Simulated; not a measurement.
# GeO3, B3LYP: a self-consistent calculation at fixed positions

Program: an electronic-structure code (development build), plane waves with its own PAW datasets. The system is an isolated atom, molecule or cluster in a periodic box.

## Input

Lengths are in Å, energies in eV and positions fractional. Keys for the starting density, mixing and convergence are left out.

```yaml
crystal:
  lattice:
    - [13.309102, 0.0, 0.0]
    - [0.0, 13.309102, 0.0]
    - [0.0, 0.0, 13.309102]
  atoms:
    - { symbol: Ge, position: [0.5, 0.5, 0.5] }
    - { symbol: O, position: [0.575560115, 0.575560115, 0.575560115] }
    - { symbol: O, position: [0.424439885, 0.575560115, 0.424439885] }
    - { symbol: O, position: [0.424439885, 0.424439885, 0.575560115] }
kpoints:
  mp_grid: { grid: [1, 1, 1], shift: [0, 0, 0] }
magnetization:
  spin_polarized: false
scf:
  occupations: { method: fermi_dirac, width: 0.0397 }
hamiltonian:
  pseudopotentials: { kind: paw }
  xc: b3lyp
basis:
  ecutwfc: 420
```

## Result

- Free energy: -6002.0520 eV per cell, -1500.5130 eV per atom (its zero depends on the PAW datasets)
- Valence electrons: 32
- k-points at the start of the run: 1
- Spin: not polarised

Electrons near each atom are the smooth valence density's integral over a sphere (radii in Å: Ge 1.40, O 0.95). The spheres may overlap, only waves up to 11 Å⁻¹ are summed, and the values aren't ionic charges.

| Atom | Electrons |
|---|---|
| Ge 1 | 14.32 |
| O 2 | 5.44 |
| O 3 | 5.44 |
| O 4 | 5.44 |

Long-wave Fourier components of the smooth valence density, as its integral over the cell times exp(-iG·r), in electrons:

| h k l | d, Å | Re | Im |
|---|---|---|---|
| 0 0 1 | 13.309 | -29.3 | 2.85 |
| 0 1 0 | 13.309 | -29.3 | 2.85 |
| 1 0 0 | 13.309 | -29.3 | -2.85 |
| 0 1 1 | 9.411 | 28.2 | -4.96 |
| 0 1 -1 | 9.411 | 25.6 | 0.00 |
| 1 0 1 | 9.411 | 25.6 | 0.00 |
| 1 0 -1 | 9.411 | 28.2 | 4.96 |
| 1 1 0 | 9.411 | 25.6 | 0.00 |
| 1 -1 0 | 9.411 | 28.2 | 4.96 |
| 1 1 1 | 7.684 | -23.7 | 0.46 |
| 1 1 -1 | 7.684 | -23.7 | -0.46 |
| 1 -1 1 | 7.684 | -23.7 | -0.46 |
| 1 -1 -1 | 7.684 | -28.2 | -8.17 |
| 0 0 2 | 6.655 | 22.3 | -4.81 |

This state isn't known to be the ground state.
